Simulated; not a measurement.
# TbRhZn5, r2SCAN: a self-consistent calculation at fixed positions

Program: an electronic-structure code (development build), plane waves with its own PAW datasets. The cell is a known structure type with other elements put in, at an estimated volume. It was generated, and needn't be a real material.

## Input

Lengths are in Å, energies in eV and positions fractional. Keys for the starting density, mixing and convergence are left out.

```yaml
crystal:
  lattice:
    - [4.0394152, 0.0, 0.0]
    - [0.0, 4.0394152, 0.0]
    - [0.0, 0.0, 6.53068001]
  atoms:
    - { symbol: Tb, position: [0.0, 0.0, 0.0] }
    - { symbol: Rh, position: [0.0, 0.0, 0.5] }
    - { symbol: Zn, position: [0.5, 0.5, 0.0] }
    - { symbol: Zn, position: [0.0, 0.5, 0.3019] }
    - { symbol: Zn, position: [0.5, 0.0, 0.3019] }
    - { symbol: Zn, position: [0.0, 0.5, 0.6981] }
    - { symbol: Zn, position: [0.5, 0.0, 0.6981] }
kpoints:
  mp_grid: { grid: [5, 5, 3], shift: [0.0, 0.0, 0.5] }
magnetization:
  spin_polarized: false
scf:
  occupations: { method: methfessel_paxton, width: 0.0691 }
hamiltonian:
  pseudopotentials: { kind: paw }
  xc: r2scan
basis:
  ecutwfc: 500
```

## Result

- Free energy: -32995.5370 eV per cell, -4713.6481 eV per atom (its zero depends on the PAW datasets)
- Energy extrapolated to zero smearing: -32995.5373 eV per cell
- Valence electrons: 96
- k-points at the start of the run: 38 (the crystal's symmetry wasn't imposed)
- Spin: not polarised

Electrons near each atom are the smooth valence density's integral over a sphere (radii in Å: Tb 1.40, Rh 1.40, Zn 1.40). The spheres may overlap, only waves up to 11 Å⁻¹ are summed, and the values aren't ionic charges.

| Atom | Electrons |
|---|---|
| Tb 1 | 16.95 |
| Rh 2 | 16.80 |
| Zn 3 | 11.33 |
| Zn 4 | 11.61 |
| Zn 5 | 11.61 |
| Zn 6 | 11.61 |
| Zn 7 | 11.61 |

Long-wave Fourier components of the smooth valence density, as its integral over the cell times exp(-iG·r), in electrons:

| h k l | d, Å | Re | Im |
|---|---|---|---|
| 0 0 1 | 6.531 | -1.65 | 0.00 |
| 0 1 0 | 4.039 | 17.5 | 0.00 |
| 1 0 0 | 4.039 | 17.5 | 0.00 |
| 0 1 1 | 3.435 | -8.25 | 0.00 |
| 0 1 -1 | 3.435 | -8.25 | 0.00 |
| 1 0 1 | 3.435 | -8.25 | 0.00 |
| 1 0 -1 | 3.435 | -8.25 | 0.00 |
| 0 0 2 | 3.265 | 4.62 | 0.00 |
| 1 1 0 | 2.856 | -3.27 | 0.00 |
| 1 -1 0 | 2.856 | -3.31 | 0.00 |
| 1 1 1 | 2.617 | 18.5 | 0.00 |
| 1 1 -1 | 2.617 | 18.5 | 0.00 |
| 1 -1 1 | 2.617 | 18.5 | 0.00 |
| 1 -1 -1 | 2.617 | 18.5 | 0.00 |

This state isn't known to be the ground state.
